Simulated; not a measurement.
# La4S4F4, PBE: a self-consistent calculation at fixed positions

Program: an electronic-structure code (development build), plane waves with its own PAW datasets. The cell is strained, with displaced atoms. It was generated, and needn't be a real material.

## Input

Lengths are in Å, energies in eV and positions fractional. Keys for the starting density, mixing and convergence are left out.

```yaml
crystal:
  lattice:
    - [8.102278, -0.062788, 0.033195]
    - [-0.031394, 4.189774, -0.071638]
    - [4.079887, -0.155475, 6.946981]
  atoms:
    - { symbol: La, position: [0.978204, 0.218958, 0.246743] }
    - { symbol: La, position: [0.437543, 0.281352, 0.250256] }
    - { symbol: La, position: [0.52367, 0.747491, 0.761511] }
    - { symbol: La, position: [0.991893, 0.781242, 0.771009] }
    - { symbol: S, position: [0.278709, 0.297149, 0.685821] }
    - { symbol: S, position: [0.796025, 0.200244, 0.632248] }
    - { symbol: S, position: [0.191469, 0.797353, 0.361293] }
    - { symbol: S, position: [0.679498, 0.766908, 0.367654] }
    - { symbol: F, position: [0.373303, 0.264705, 0.997584] }
    - { symbol: F, position: [0.82868, 0.223449, 0.009119] }
    - { symbol: F, position: [0.131208, 0.83161, 0.0207] }
    - { symbol: F, position: [0.593772, 0.7677, 0.005074] }
kpoints:
  mp_grid: { grid: [3, 4, 3], shift: [0.0, 0.0, 0.0] }
magnetization:
  spin_polarized: false
scf:
  occupations: { method: fermi_dirac }
  lower_state_search: "off"
hamiltonian:
  pseudopotentials: { kind: paw }
  xc: pbe
basis:
  ecutwfc: 420
```

## Result

- Free energy: -31866.2216 eV per cell, -2655.5185 eV per atom (its zero depends on the PAW datasets)
- Energy extrapolated to zero smearing: -31866.2215 eV per cell
- Valence electrons: 96
- k-points at the start of the run: 19
- Spin: not polarised

Electrons near each atom are the smooth valence density's integral over a sphere (radii in Å: La 1.40, S 1.32, F 0.96). The spheres may overlap, only waves up to 11 Å⁻¹ are summed, and the values aren't ionic charges.

| Atom | Electrons |
|---|---|
| La 1 | 8.21 |
| La 2 | 8.18 |
| La 3 | 8.22 |
| La 4 | 8.10 |
| S 5 | 5.36 |
| S 6 | 5.50 |
| S 7 | 5.51 |
| S 8 | 5.38 |
| F 9 | 6.72 |
| F 10 | 6.68 |
| F 11 | 6.72 |
| F 12 | 6.72 |

Long-wave Fourier components of the smooth valence density, as its integral over the cell times exp(-iG·r), in electrons:

| h k l | d, Å | Re | Im |
|---|---|---|---|
| 1 0 1 | 7.018 | -5.31 | -2.08 |
| 1 0 0 | 6.970 | -1.73 | -0.77 |
| 0 0 1 | 6.927 | 16.1 | -0.65 |
| 0 1 0 | 4.188 | 7.05 | -0.46 |
| 2 0 1 | 4.051 | 6.08 | 1.31 |
| 1 0 2 | 4.026 | -1.83 | 1.31 |
| 1 0 -1 | 3.998 | -0.04 | -0.32 |
| 1 -1 1 | 3.646 | -0.38 | -1.64 |
| 0 1 -1 | 3.640 | 12.2 | 0.02 |
| 1 1 0 | 3.597 | 5.14 | 0.36 |
| 1 -1 0 | 3.582 | 6.99 | 2.67 |
| 1 1 1 | 3.548 | 0.52 | -2.57 |
| 0 1 1 | 3.530 | -5.95 | -1.50 |
| 2 0 2 | 3.509 | -10.3 | -2.00 |

This state isn't known to be the ground state.
